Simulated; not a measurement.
# Mg2I2S2, r2SCAN: a self-consistent calculation at fixed positions

Program: an electronic-structure code (development build), plane waves with its own PAW datasets. The cell is a known structure type with other elements put in, then strained and with its atoms displaced. It was generated, and needn't be a real material.

## Input

Lengths are in Å, energies in eV and positions fractional. Keys for the starting density, mixing and convergence are left out.

```yaml
crystal:
  lattice:
    - [4.754726, -0.039811, 0.021473]
    - [-0.039811, 4.729478, 0.080304]
    - [0.036601, 0.136878, 8.167154]
  atoms:
    - { symbol: Mg, position: [0.041415, 0.028471, 0.98865] }
    - { symbol: Mg, position: [0.50814, 0.552202, 0.991587] }
    - { symbol: I, position: [0.516237, 0.022395, 0.633047] }
    - { symbol: I, position: [0.007233, 0.517967, 0.344408] }
    - { symbol: S, position: [0.501567, 0.977967, 0.18062] }
    - { symbol: S, position: [0.987088, 0.487932, 0.794559] }
kpoints:
  mp_grid: { grid: [4, 4, 3], shift: [0.5, 0.5, 0.0] }
magnetization:
  spin_polarized: false
scf:
  occupations: { method: fermi_dirac }
  lower_state_search: "off"
hamiltonian:
  pseudopotentials: { kind: paw }
  xc: r2scan
basis:
  ecutwfc: 500
```

## Result

- Free energy: -20722.7618 eV per cell, -3453.7936 eV per atom (its zero depends on the PAW datasets)
- Energy extrapolated to zero smearing: -20722.6443 eV per cell
- Valence electrons: 66
- k-points at the start of the run: 24
- Spin: not polarised

Electrons near each atom are the smooth valence density's integral over a sphere (radii in Å: Mg 1.40, I 1.40, S 1.32). The spheres may overlap, only waves up to 11 Å⁻¹ are summed, and the values aren't ionic charges.

| Atom | Electrons |
|---|---|
| Mg 1 | 8.63 |
| Mg 2 | 8.64 |
| I 3 | 14.92 |
| I 4 | 14.93 |
| S 5 | 5.12 |
| S 6 | 5.09 |

Long-wave Fourier components of the smooth valence density, as its integral over the cell times exp(-iG·r), in electrons:

| h k l | d, Å | Re | Im |
|---|---|---|---|
| 0 0 1 | 8.163 | 2.88 | 0.07 |
| 1 0 0 | 4.754 | -0.23 | -0.56 |
| 0 1 0 | 4.727 | 0.23 | 1.09 |
| 0 1 1 | 4.152 | 2.73 | 14.2 |
| 1 0 1 | 4.125 | -1.06 | -14.3 |
| 1 0 -1 | 4.091 | 2.09 | 10.2 |
| 0 0 2 | 4.082 | 3.88 | 0.20 |
| 0 1 -1 | 4.032 | -3.70 | -10.7 |
| 1 -1 0 | 3.381 | -14.1 | 0.71 |
| 1 1 0 | 3.324 | -14.3 | -2.41 |
| 1 -1 -1 | 3.143 | 24.6 | 0.65 |
| 0 1 2 | 3.142 | 1.57 | -22.6 |
| 1 1 1 | 3.112 | 23.4 | -6.93 |
| 1 0 2 | 3.111 | -2.11 | 22.2 |

This state isn't known to be the ground state.
